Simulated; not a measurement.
# Be3Pd3, a composed functional: a self-consistent calculation at fixed positions

Program: an electronic-structure code (development build), plane waves with its own PAW datasets. The cell is a slab in vacuum. It was generated, and needn't be a real material.

## Input

Lengths are in Å, energies in eV and positions fractional. Keys for the starting density, mixing and convergence are left out.

```yaml
crystal:
  lattice:
    - [2.869363, 0.0, 0.0]
    - [0.147201, -2.913219, 0.0]
    - [0.0, 0.0, 16.156233]
  atoms:
    - { symbol: Be, position: [0.911255, 0.982683, 0.138533] }
    - { symbol: Be, position: [0.835524, 0.005461, 0.294917] }
    - { symbol: Be, position: [0.850406, 0.018672, 0.483463] }
    - { symbol: Pd, position: [0.512225, 0.525854, 0.051411] }
    - { symbol: Pd, position: [0.330013, 0.498727, 0.217559] }
    - { symbol: Pd, position: [0.387779, 0.547714, 0.410153] }
kpoints:
  mp_grid: { grid: [6, 6, 1], shift: [0.0, 0.0, 0.0] }
magnetization:
  spin_polarized: false
scf:
  occupations: { method: fermi_dirac }
  lower_state_search: "off"
hamiltonian:
  pseudopotentials: { kind: paw }
  xc: { exchange: { slater: 0.35, b88: 0.65 }, correlation: lda }
basis:
  ecutwfc: 420
```

## Result

- Free energy: -21200.6024 eV per cell, -3533.4337 eV per atom (its zero depends on the PAW datasets)
- Energy extrapolated to zero smearing: -21200.5541 eV per cell
- Valence electrons: 60
- k-points at the start of the run: 20
- Spin: not polarised

Electrons near each atom are the smooth valence density's integral over a sphere (radii in Å: Be 1.31, Pd 1.40). The spheres may overlap, only waves up to 11 Å⁻¹ are summed, and the values aren't ionic charges.

| Atom | Electrons |
|---|---|
| Be 1 | 2.24 |
| Be 2 | 1.92 |
| Be 3 | 1.79 |
| Pd 4 | 17.28 |
| Pd 5 | 17.64 |
| Pd 6 | 17.42 |

Long-wave Fourier components of the smooth valence density, as its integral over the cell times exp(-iG·r), in electrons:

| h k l | d, Å | Re | Im |
|---|---|---|---|
| 0 0 1 | 16.156 | 4.24 | -35.9 |
| 0 0 2 | 8.078 | 5.13 | -1.97 |
| 0 0 3 | 5.385 | 0.31 | -15.8 |
| 0 0 4 | 4.039 | 4.94 | 7.48 |
| 0 0 5 | 3.231 | 20.1 | -22.7 |
| 0 1 0 | 2.913 | -32.1 | 5.16 |
| 0 1 1 | 2.867 | -1.56 | 18.3 |
| 0 1 -1 | 2.867 | -6.17 | -20.4 |
| 1 0 0 | 2.866 | -24.3 | -15.3 |
| 1 0 1 | 2.822 | -16.8 | 17.4 |
| 1 0 -1 | 2.822 | 8.07 | -7.98 |
| 0 1 2 | 2.740 | -4.88 | 4.19 |
| 0 1 -2 | 2.740 | -1.33 | 1.45 |
| 1 0 2 | 2.701 | -4.35 | 7.19 |

This state isn't known to be the ground state.
